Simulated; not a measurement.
# OsK2F6, PBE +U: a self-consistent calculation at fixed positions

Program: an electronic-structure code (development build), plane waves with its own PAW datasets. The cell is a known structure type with other elements put in, at an estimated volume. It was generated, and needn't be a real material.

## Input

Lengths are in Å, energies in eV and positions fractional. Keys for the starting density, mixing and convergence are left out.

```yaml
crystal:
  lattice:
    - [0.0, 4.11594385, 4.11594385]
    - [4.11594385, 0.0, 4.11594385]
    - [4.11594385, 4.11594385, 0.0]
  atoms:
    - { symbol: Os, position: [0.0, 0.0, 0.0], spin: 2.0 }
    - { symbol: K, position: [0.25, 0.25, 0.25] }
    - { symbol: K, position: [0.75, 0.75, 0.75] }
    - { symbol: F, position: [0.772240855, 0.227759145, 0.227759145] }
    - { symbol: F, position: [0.227759145, 0.772240855, 0.772240855] }
    - { symbol: F, position: [0.227759145, 0.772240855, 0.227759145] }
    - { symbol: F, position: [0.772240855, 0.227759145, 0.772240855] }
    - { symbol: F, position: [0.227759145, 0.227759145, 0.772240855] }
    - { symbol: F, position: [0.772240855, 0.772240855, 0.227759145] }
kpoints:
  mp_grid: { grid: [4, 4, 4], shift: [0.0, 0.0, 0.0] }
magnetization:
  spin_polarized: true
scf:
  occupations: { method: gaussian, width: 0.0138 }
hamiltonian:
  pseudopotentials: { kind: paw }
  xc: pbe
  hubbard:
    sites: [{ species: Os, l: d, u_eff: 2.42 }]
    projectors: all-electron-ortho-atomic
basis:
  ecutwfc: 420
```

## Result

- Free energy: -19311.5031 eV per cell, -2145.7226 eV per atom (its zero depends on the PAW datasets)
- Energy extrapolated to zero smearing: -19311.5031 eV per cell
- Valence electrons: 76
- k-points at the start of the run: 36 (the crystal's symmetry wasn't imposed)
- Spin: collinear
- Total spin moment of the cell: about 2.0 μB

Electrons near each atom are the smooth valence density's integral over a sphere (radii in Å: Os 1.40, K 1.40, F 0.96). The spheres may overlap, only waves up to 11 Å⁻¹ are summed, and the values aren't ionic charges. The spin moments are the program's own, from other spheres that don't overlap.

| Atom | Electrons | Spin moment, μB |
|---|---|---|
| Os 1 | 16.16 | 0.94 |
| K 2 | 7.82 | 0.00 |
| K 3 | 7.82 | 0.00 |
| F 4 | 6.78 | 0.04 |
| F 5 | 6.78 | 0.04 |
| F 6 | 6.78 | 0.07 |
| F 7 | 6.78 | 0.07 |
| F 8 | 6.78 | 0.07 |
| F 9 | 6.78 | 0.07 |

Eigenvalues of the Hubbard occupation matrices (spin up; spin down):

- Os 1 5d: 0.35 0.35 0.99 0.99 0.99; 0.23 0.24 0.33 0.33 0.99

Long-wave Fourier components of the smooth valence density, as the integral over the cell of the density times exp(-iG·r), in electrons:

| h k l | d, Å | Re | Im |
|---|---|---|---|
| 0 0 1 | 4.753 | 17.5 | 0.00 |
| 0 1 0 | 4.753 | 17.5 | 0.00 |
| 1 0 0 | 4.753 | 17.5 | 0.00 |
| 1 1 1 | 4.753 | 17.5 | 0.00 |
| 0 1 1 | 4.116 | 11.5 | 0.00 |
| 1 0 1 | 4.116 | 11.6 | 0.00 |
| 1 1 0 | 4.116 | 11.6 | 0.00 |
| 0 1 -1 | 2.910 | 8.44 | 0.00 |
| 1 0 -1 | 2.910 | 8.50 | 0.00 |
| 1 1 2 | 2.910 | 8.50 | 0.00 |
| 1 2 1 | 2.910 | 8.50 | 0.00 |
| 1 -1 0 | 2.910 | 8.50 | 0.00 |
| 2 1 1 | 2.910 | 8.68 | 0.00 |
| 0 1 2 | 2.482 | 5.92 | 0.00 |

This state isn't known to be the ground state.
